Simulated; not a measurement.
# Sn4Rh4, r2SCAN with spin-orbit coupling: a self-consistent calculation at fixed positions

Program: an electronic-structure code (development build), plane waves with its own PAW datasets. The cell is strained, with displaced atoms. It was generated, and needn't be a real material.

## Input

Lengths are in Å, energies in eV and positions fractional. Keys for the starting density, mixing and convergence are left out.

```yaml
crystal:
  lattice:
    - [5.170521, 0.06833, 0.00983]
    - [0.06833, 5.115559, 0.06193]
    - [0.00983, 0.06193, 5.231608]
  atoms:
    - { symbol: Sn, position: [0.822993, 0.808518, 0.836994] }
    - { symbol: Sn, position: [0.650743, 0.182892, 0.402533] }
    - { symbol: Sn, position: [0.383276, 0.71835, 0.163982] }
    - { symbol: Sn, position: [0.112187, 0.279691, 0.677558] }
    - { symbol: Rh, position: [0.11791, 0.167769, 0.156607] }
    - { symbol: Rh, position: [0.331213, 0.839591, 0.647807] }
    - { symbol: Rh, position: [0.677209, 0.364454, 0.82362] }
    - { symbol: Rh, position: [0.824935, 0.66144, 0.346754] }
kpoints:
  mp_grid: { grid: [4, 4, 4], shift: [0.0, 0.5, 0.5] }
magnetization:
  noncollinear: true
  spin_orbit: true
scf:
  occupations: { method: fermi_dirac }
hamiltonian:
  pseudopotentials: { kind: paw_fr }
  xc: r2scan
basis:
  ecutwfc: 500
```

## Result

- Free energy: -49748.3260 eV per cell, -6218.5407 eV per atom (its zero depends on the PAW datasets)
- Energy extrapolated to zero smearing: -49748.2827 eV per cell
- Valence electrons: 124
- k-points at the start of the run: 32
- Spin: spinor wavefunctions, with every site's spin moment under 0.01 μB

Electrons near each atom are the smooth valence density's integral over a sphere (radii in Å: Sn 1.40, Rh 1.40). The spheres may overlap, only waves up to 11 Å⁻¹ are summed, and the values aren't ionic charges.

| Atom | Electrons |
|---|---|
| Sn 1 | 12.55 |
| Sn 2 | 12.54 |
| Sn 3 | 12.46 |
| Sn 4 | 12.62 |
| Rh 5 | 16.31 |
| Rh 6 | 16.44 |
| Rh 7 | 16.65 |
| Rh 8 | 16.44 |

Long-wave Fourier components of the smooth valence density, as the integral over the cell of the density times exp(-iG·r), in electrons:

| h k l | d, Å | Re | Im |
|---|---|---|---|
| 0 0 1 | 5.231 | -5.01 | 4.24 |
| 1 0 0 | 5.169 | 2.42 | 7.91 |
| 0 1 0 | 5.113 | 2.04 | 1.26 |
| 0 1 1 | 3.701 | 1.41 | -2.97 |
| 1 1 0 | 3.684 | 1.36 | -23.9 |
| 1 0 1 | 3.683 | 1.06 | -4.72 |
| 1 0 -1 | 3.671 | 4.98 | 0.77 |
| 0 1 -1 | 3.613 | -5.47 | -0.90 |
| 1 -1 0 | 3.588 | 1.07 | -5.30 |
| 1 1 1 | 3.040 | 6.28 | 2.15 |
| 1 1 -1 | 2.985 | 6.21 | -9.60 |
| 1 -1 -1 | 2.979 | 9.85 | 11.2 |
| 1 -1 1 | 2.939 | 17.5 | -2.32 |
| 0 0 2 | 2.615 | -24.0 | -0.27 |

This state isn't known to be the ground state.
